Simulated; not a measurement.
# SnCsCl3, B3LYP5: a self-consistent calculation at fixed positions

Program: an electronic-structure code (development build), plane waves with its own PAW datasets. The cell is strained, with displaced atoms. It was generated, and needn't be a real material.

## Input

Lengths are in Å, energies in eV and positions fractional. Keys for the starting density, mixing and convergence are left out.

```yaml
crystal:
  lattice:
    - [5.497784, -0.017811, -0.027319]
    - [-0.017811, 5.469292, 0.009357]
    - [-0.027319, 0.009357, 5.189514]
  atoms:
    - { symbol: Sn, position: [0.495913, 0.524876, 0.466554] }
    - { symbol: Cs, position: [0.98871, 0.009359, 0.976244] }
    - { symbol: Cl, position: [0.488389, 0.494293, 0.998301] }
    - { symbol: Cl, position: [0.997623, 0.510977, 0.482247] }
    - { symbol: Cl, position: [0.511239, 0.005798, 0.481436] }
kpoints:
  mp_grid: { grid: [2, 2, 2], shift: [0, 0, 0] }
magnetization:
  spin_polarized: false
scf:
  occupations: { method: fermi_dirac, width: 0.0773 }
hamiltonian:
  pseudopotentials: { kind: paw }
  xc: b3lyp5
basis:
  ecutwfc: 420
```

## Result

The hybrid ran on the mesh above. Its free energy and density were then corrected to a 4×4×4 mesh, by adding the change that a BLYP run showed between the two meshes.

- Free energy: -14970.3780 eV per cell, -2994.0756 eV per atom (its zero depends on the PAW datasets)
- Valence electrons: 44
- k-points at the start of the run: 8
- Spin: not polarised

Electrons near each atom are the smooth valence density's integral over a sphere (radii in Å: Sn 1.40, Cs 1.40, Cl 1.28). The spheres may overlap, only waves up to 11 Å⁻¹ are summed, and the values aren't ionic charges.

| Atom | Electrons |
|---|---|
| Sn 1 | 12.14 |
| Cs 2 | 6.67 |
| Cl 3 | 6.31 |
| Cl 4 | 6.25 |
| Cl 5 | 6.25 |

Long-wave Fourier components of the smooth valence density, as the integral over the cell of the density times exp(-iG·r), in electrons:

| h k l | d, Å | Re | Im |
|---|---|---|---|
| 1 0 0 | 5.497 | -11.0 | 0.22 |
| 0 1 0 | 5.469 | -10.9 | 1.37 |
| 0 0 1 | 5.189 | -10.7 | -2.64 |
| 1 -1 0 | 3.890 | 9.27 | 2.27 |
| 1 1 0 | 3.865 | 9.32 | 0.08 |
| 1 0 -1 | 3.793 | 9.06 | -2.78 |
| 0 1 1 | 3.771 | 9.23 | 0.49 |
| 0 1 -1 | 3.758 | 8.50 | -4.51 |
| 1 0 1 | 3.755 | 8.90 | 2.38 |
| 1 -1 -1 | 3.127 | 6.08 | -0.41 |
| 1 1 -1 | 3.107 | 6.30 | 1.25 |
| 1 -1 1 | 3.098 | 6.39 | -1.08 |
| 1 1 1 | 3.093 | 5.92 | 0.55 |
| 2 0 0 | 2.749 | 19.2 | 0.84 |

This state isn't known to be the ground state.
